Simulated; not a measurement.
# Lu2Ru4, r2SCAN: a self-consistent calculation at fixed positions

Program: an electronic-structure code (development build), plane waves with its own PAW datasets. The cell is a known structure type with other elements put in, at an estimated volume. It was generated, and needn't be a real material.

## Input

Lengths are in Å, energies in eV and positions fractional. Keys for the starting density, mixing and convergence are left out.

```yaml
crystal:
  lattice:
    - [0.0, 3.654077, 3.654077]
    - [3.654077, 0.0, 3.654077]
    - [3.654077, 3.654077, 0.0]
  atoms:
    - { symbol: Lu, position: [0.0, 0.0, 0.0] }
    - { symbol: Lu, position: [0.25, 0.25, 0.25] }
    - { symbol: Ru, position: [0.625, 0.625, 0.625] }
    - { symbol: Ru, position: [0.125, 0.625, 0.625] }
    - { symbol: Ru, position: [0.625, 0.625, 0.125] }
    - { symbol: Ru, position: [0.625, 0.125, 0.625] }
kpoints:
  mp_grid: { grid: [4, 4, 4], shift: [0.0, 0.0, 0.0] }
magnetization:
  spin_polarized: false
scf:
  occupations: { method: methfessel_paxton, width: 0.1226 }
  lower_state_search: "off"
hamiltonian:
  pseudopotentials: { kind: paw }
  xc: r2scan
basis:
  ecutwfc: 500
```

## Result

- Free energy: -53052.1834 eV per cell, -8842.0306 eV per atom (its zero depends on the PAW datasets)
- Energy extrapolated to zero smearing: -53052.1865 eV per cell
- Valence electrons: 114
- k-points at the start of the run: 8
- Spin: not polarised

Electrons near each atom are the smooth valence density's integral over a sphere (radii in Å: Lu 1.40, Ru 1.40). The spheres may overlap, only waves up to 11 Å⁻¹ are summed, and the values aren't ionic charges.

| Atom | Electrons |
|---|---|
| Lu 1 | 23.08 |
| Lu 2 | 23.08 |
| Ru 3 | 15.49 |
| Ru 4 | 15.49 |
| Ru 5 | 15.49 |
| Ru 6 | 15.49 |

Long-wave Fourier components of the smooth valence density, as the integral over the cell of the density times exp(-iG·r), in electrons:

| h k l | d, Å | Re | Im |
|---|---|---|---|
| 0 0 1 | 4.219 | 2.91 | -2.91 |
| 0 1 0 | 4.219 | 2.91 | -2.91 |
| 1 0 0 | 4.219 | 2.91 | -2.91 |
| 1 1 1 | 4.219 | 2.91 | 2.91 |
| 0 1 -1 | 2.584 | 31.1 | 0.00 |
| 1 0 -1 | 2.584 | 31.1 | 0.00 |
| 1 1 2 | 2.584 | 31.1 | 0.00 |
| 1 2 1 | 2.584 | 31.1 | 0.00 |
| 1 -1 0 | 2.584 | 31.1 | 0.00 |
| 2 1 1 | 2.584 | 31.1 | 0.00 |
| 0 1 2 | 2.204 | 23.3 | 23.3 |
| 0 2 1 | 2.204 | 23.3 | 23.3 |
| 1 0 2 | 2.204 | 23.3 | 23.3 |
| 1 1 -1 | 2.204 | 23.3 | -23.3 |

This state isn't known to be the ground state.
